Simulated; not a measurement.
# Lu2Zn2, r2SCAN with spin-orbit coupling: a self-consistent calculation at fixed positions

Program: an electronic-structure code (development build), plane waves with its own PAW datasets. The cell is strained, with displaced atoms. It was generated, and needn't be a real material.

## Input

Lengths are in Å, energies in eV and positions fractional. Keys for the starting density, mixing and convergence are left out.

```yaml
crystal:
  lattice:
    - [6.959017, 0.000204, 0.000191]
    - [0.000102, 3.478869, 0.000105]
    - [9.6e-05, 0.000105, 3.479017]
  atoms:
    - { symbol: Lu, position: [0.026174, 0.033586, 0.004614] }
    - { symbol: Lu, position: [0.485774, 0.018171, 0.995397] }
    - { symbol: Zn, position: [0.236912, 0.542078, 0.496699] }
    - { symbol: Zn, position: [0.750964, 0.490019, 0.496865] }
kpoints:
  mp_grid: { grid: [3, 5, 5], shift: [0.0, 0.5, 0.5] }
magnetization:
  noncollinear: true
  spin_orbit: true
scf:
  occupations: { method: fermi_dirac, width: 0.0137 }
hamiltonian:
  pseudopotentials: { kind: paw_fr }
  xc: r2scan
basis:
  ecutwfc: 500
```

## Result

- Free energy: -36085.9622 eV per cell, -9021.4905 eV per atom (its zero depends on the PAW datasets)
- Energy extrapolated to zero smearing: -36085.9609 eV per cell
- Valence electrons: 74
- k-points at the start of the run: 38
- Spin: spinor wavefunctions, with every site's spin moment under 0.01 μB

Electrons near each atom are the smooth valence density's integral over a sphere (radii in Å: Lu 1.40, Zn 1.40). The spheres may overlap, only waves up to 11 Å⁻¹ are summed, and the values aren't ionic charges.

| Atom | Electrons |
|---|---|
| Lu 1 | 22.83 |
| Lu 2 | 22.77 |
| Zn 3 | 11.44 |
| Zn 4 | 11.22 |

Long-wave Fourier components of the smooth valence density, as its integral over the cell times exp(-iG·r), in electrons:

| h k l | d, Å | Re | Im |
|---|---|---|---|
| 1 0 0 | 6.959 | 0.77 | -5.73 |
| 2 0 0 | 3.479 | 17.5 | -4.11 |
| 0 0 1 | 3.479 | 18.7 | -0.38 |
| 0 1 0 | 3.479 | 18.6 | -4.18 |
| 1 0 1 | 3.112 | -0.97 | -5.47 |
| 1 1 0 | 3.112 | 0.87 | -6.11 |
| 1 0 -1 | 3.112 | -0.87 | -3.42 |
| 1 -1 0 | 3.112 | -3.20 | -3.21 |
| 2 0 1 | 2.460 | 43.5 | -0.73 |
| 2 1 0 | 2.460 | 42.7 | -7.11 |
| 2 0 -1 | 2.460 | 44.0 | -1.36 |
| 2 -1 0 | 2.460 | 43.5 | 5.12 |
| 0 1 1 | 2.460 | 44.2 | -6.03 |
| 0 1 -1 | 2.460 | 44.2 | -6.63 |

This state isn't known to be the ground state.
